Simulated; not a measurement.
# CdP, PBE: a self-consistent calculation at fixed positions

Program: an electronic-structure code (development build), plane waves with its own PAW datasets. The cell is a known structure type with other elements put in, at an estimated volume. It was generated, and needn't be a real material.

## Input

Lengths are in Å, energies in eV and positions fractional. Keys for the starting density, mixing and convergence are left out.

```yaml
crystal:
  lattice:
    - [0.0, 2.746962, 2.746962]
    - [2.746962, 0.0, 2.746962]
    - [2.746962, 2.746962, 0.0]
  atoms:
    - { symbol: Cd, position: [0.0, 0.0, 0.0] }
    - { symbol: P, position: [0.5, 0.5, 0.5] }
kpoints:
  mp_grid: { grid: [6, 6, 6], shift: [0.0, 0.0, 0.0] }
magnetization:
  spin_polarized: false
scf:
  occupations: { method: methfessel_paxton, width: 0.0147 }
  lower_state_search: "off"
hamiltonian:
  pseudopotentials: { kind: paw }
  xc: pbe
basis:
  ecutwfc: 420
```

## Result

- Free energy: -9009.6672 eV per cell, -4504.8336 eV per atom (its zero depends on the PAW datasets)
- Energy extrapolated to zero smearing: -9009.6671 eV per cell
- Valence electrons: 25
- k-points at the start of the run: 16
- Spin: not polarised

Electrons near each atom are the smooth valence density's integral over a sphere (radii in Å: Cd 1.40, P 1.39). The spheres may overlap, only waves up to 11 Å⁻¹ are summed, and the values aren't ionic charges.

| Atom | Electrons |
|---|---|
| Cd 1 | 18.73 |
| P 2 | 4.29 |

Long-wave Fourier components of the smooth valence density, as its integral over the cell times exp(-iG·r), in electrons:

| h k l | d, Å | Re | Im |
|---|---|---|---|
| 0 0 1 | 3.172 | 12.0 | 0.00 |
| 0 1 0 | 3.172 | 12.0 | 0.00 |
| 1 0 0 | 3.172 | 12.0 | 0.00 |
| 1 1 1 | 3.172 | 12.0 | 0.00 |
| 0 1 1 | 2.747 | 14.0 | 0.00 |
| 1 0 1 | 2.747 | 14.0 | 0.00 |
| 1 1 0 | 2.747 | 14.0 | 0.00 |
| 0 1 -1 | 1.942 | 9.13 | 0.00 |
| 1 0 -1 | 1.942 | 9.13 | 0.00 |
| 1 1 2 | 1.942 | 9.13 | 0.00 |
| 1 2 1 | 1.942 | 9.13 | 0.00 |
| 1 -1 0 | 1.942 | 9.13 | 0.00 |
| 2 1 1 | 1.942 | 9.13 | 0.00 |
| 0 1 2 | 1.657 | 7.13 | 0.00 |

This state isn't known to be the ground state.
